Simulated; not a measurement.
# Er4Co2Si6, r2SCAN: a self-consistent calculation at fixed positions

Program: an electronic-structure code (development build), plane waves with its own PAW datasets. The cell is a known structure type with other elements put in, at an estimated volume. It was generated, and needn't be a real material.

## Input

Lengths are in Å, energies in eV and positions fractional. Keys for the starting density, mixing and convergence are left out.

```yaml
crystal:
  lattice:
    - [7.80990867, 0.0, 0.0]
    - [-3.90495433, 6.7635794, 0.0]
    - [0.0, 0.0, 4.04469219]
  atoms:
    - { symbol: Er, position: [0.0, 0.0, 0.0] }
    - { symbol: Er, position: [0.5, 0.0, 0.0] }
    - { symbol: Er, position: [0.5, 0.5, 0.0] }
    - { symbol: Er, position: [0.0, 0.5, 0.0] }
    - { symbol: Co, position: [0.3333, 0.6667, 0.5] }
    - { symbol: Co, position: [0.6666, 0.3333, 0.5] }
    - { symbol: Si, position: [0.1702, 0.3403, 0.5] }
    - { symbol: Si, position: [0.8299, 0.1702, 0.5] }
    - { symbol: Si, position: [0.6597, 0.8299, 0.5] }
    - { symbol: Si, position: [0.8298, 0.6597, 0.5] }
    - { symbol: Si, position: [0.1701, 0.8298, 0.5] }
    - { symbol: Si, position: [0.3403, 0.1701, 0.5] }
kpoints:
  mp_grid: { grid: [3, 3, 5], shift: [0.0, 0.0, 0.5] }
magnetization:
  spin_polarized: false
scf:
  occupations: { method: fermi_dirac, width: 0.0378 }
hamiltonian:
  pseudopotentials: { kind: paw }
  xc: r2scan
basis:
  ecutwfc: 500
```

## Result

- Free energy: -62491.2214 eV per cell, -5207.6018 eV per atom (its zero depends on the PAW datasets)
- Energy extrapolated to zero smearing: -62491.0162 eV per cell
- Valence electrons: 146
- k-points at the start of the run: 23 (the crystal's symmetry wasn't imposed)
- Spin: not polarised

Electrons near each atom are the smooth valence density's integral over a sphere (radii in Å: Er 1.40, Co 1.39, Si 1.40). The spheres may overlap, only waves up to 11 Å⁻¹ are summed, and the values aren't ionic charges.

| Atom | Electrons |
|---|---|
| Er 1 | 20.05 |
| Er 2 | 20.00 |
| Er 3 | 20.00 |
| Er 4 | 19.99 |
| Co 5 | 17.17 |
| Co 6 | 17.17 |
| Si 7 | 3.79 |
| Si 8 | 3.79 |
| Si 9 | 3.79 |
| Si 10 | 3.79 |
| Si 11 | 3.79 |
| Si 12 | 3.79 |

Long-wave Fourier components of the smooth valence density, as its integral over the cell times exp(-iG·r), in electrons:

| h k l | d, Å | Re | Im |
|---|---|---|---|
| 0 1 0 | 6.764 | -13.3 | 0.00 |
| 1 0 0 | 6.764 | -13.3 | -0.01 |
| 1 -1 0 | 6.764 | -13.3 | -0.01 |
| 0 0 1 | 4.045 | 27.3 | 0.00 |
| 1 1 0 | 3.905 | 24.6 | 0.01 |
| 1 -2 0 | 3.905 | 24.6 | 0.01 |
| 2 -1 0 | 3.905 | 24.6 | 0.02 |
| 0 1 1 | 3.471 | 12.3 | 0.00 |
| 0 1 -1 | 3.471 | 12.3 | 0.00 |
| 1 0 1 | 3.471 | 12.3 | 0.00 |
| 1 0 -1 | 3.471 | 12.3 | 0.00 |
| 1 -1 1 | 3.471 | 12.3 | 0.00 |
| 1 -1 -1 | 3.471 | 12.3 | 0.00 |
| 0 2 0 | 3.382 | 44.5 | 0.00 |

This state isn't known to be the ground state.
